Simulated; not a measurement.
# Ni2TbAs2, PBE +U: a self-consistent calculation at fixed positions

Program: an electronic-structure code (development build), plane waves with its own PAW datasets. The cell is a known structure type with other elements put in, at an estimated volume. It was generated, and needn't be a real material.

## Input

Lengths are in Å, energies in eV and positions fractional. Keys for the starting density, mixing and convergence are left out.

```yaml
crystal:
  lattice:
    - [0.0, 4.01027458, 0.0]
    - [4.01027458, 0.0, 0.0]
    - [2.00513729, 2.00513729, -4.85103067]
  atoms:
    - { symbol: Ni, position: [0.75, 0.25, 0.5] }
    - { symbol: Ni, position: [0.25, 0.75, 0.5] }
    - { symbol: Tb, position: [0.0, 0.0, 0.0] }
    - { symbol: As, position: [0.376, 0.376, 0.248] }
    - { symbol: As, position: [0.624, 0.624, 0.752] }
kpoints:
  mp_grid: { grid: [5, 5, 4], shift: [0.0, 0.0, 0.5] }
magnetization:
  spin_polarized: true
scf:
  occupations: { method: gaussian, width: 0.0191 }
hamiltonian:
  pseudopotentials: { kind: paw }
  xc: pbe
  hubbard:
    projectors: all-electron-ortho-atomic
    sites: [{ species: Tb, l: f, u_eff: 2.24 }]
basis:
  ecutwfc: 420
```

## Result

- Free energy: -31338.9015 eV per cell, -6267.7803 eV per atom (its zero depends on the PAW datasets)
- Energy extrapolated to zero smearing: -31338.9013 eV per cell
- Valence electrons: 85
- k-points at the start of the run: 50 (the crystal's symmetry wasn't imposed)
- Spin: collinear
- Total spin moment of the cell: about 6.0 μB

Electrons near each atom are the smooth valence density's integral over a sphere (radii in Å: Ni 1.38, Tb 1.40, As 1.40). The spheres may overlap, only waves up to 11 Å⁻¹ are summed, and the values aren't ionic charges. The spin moments are the program's own, from other spheres that don't overlap.

| Atom | Electrons | Spin moment, μB |
|---|---|---|
| Ni 1 | 17.94 | 0.00 |
| Ni 2 | 17.94 | 0.00 |
| Tb 3 | 16.79 | 5.96 |
| As 4 | 14.51 | -0.01 |
| As 5 | 14.51 | -0.01 |

Eigenvalues of the Hubbard occupation matrices (spin up; spin down):

- Tb 3 4f: 1.00 1.00 1.00 1.00 1.00 1.00 1.00; 0.01 0.01 0.01 0.02 0.04 0.06 0.99

Long-wave Fourier components of the smooth valence density, as its integral over the cell times exp(-iG·r), in electrons:

| h k l | d, Å | Re | Im |
|---|---|---|---|
| 0 0 1 | 4.851 | -16.6 | 0.00 |
| 0 1 0 | 3.706 | -2.84 | 0.00 |
| 0 1 1 | 3.706 | -2.84 | 0.00 |
| 1 0 0 | 3.706 | -2.84 | 0.00 |
| 1 0 1 | 3.706 | -2.84 | 0.00 |
| 1 1 1 | 2.836 | 3.71 | 0.00 |
| 1 -1 0 | 2.836 | 3.72 | 0.00 |
| 0 1 2 | 2.517 | 22.1 | 0.00 |
| 0 1 -1 | 2.517 | 22.1 | 0.00 |
| 1 0 2 | 2.517 | 22.1 | 0.00 |
| 1 0 -1 | 2.517 | 22.1 | 0.00 |
| 1 1 0 | 2.448 | 34.1 | 0.00 |
| 1 1 2 | 2.448 | 34.1 | 0.00 |
| 1 -1 1 | 2.448 | 34.1 | 0.00 |

This state isn't known to be the ground state. An open f shell has many self-consistent states, and a run often ends in a higher one.
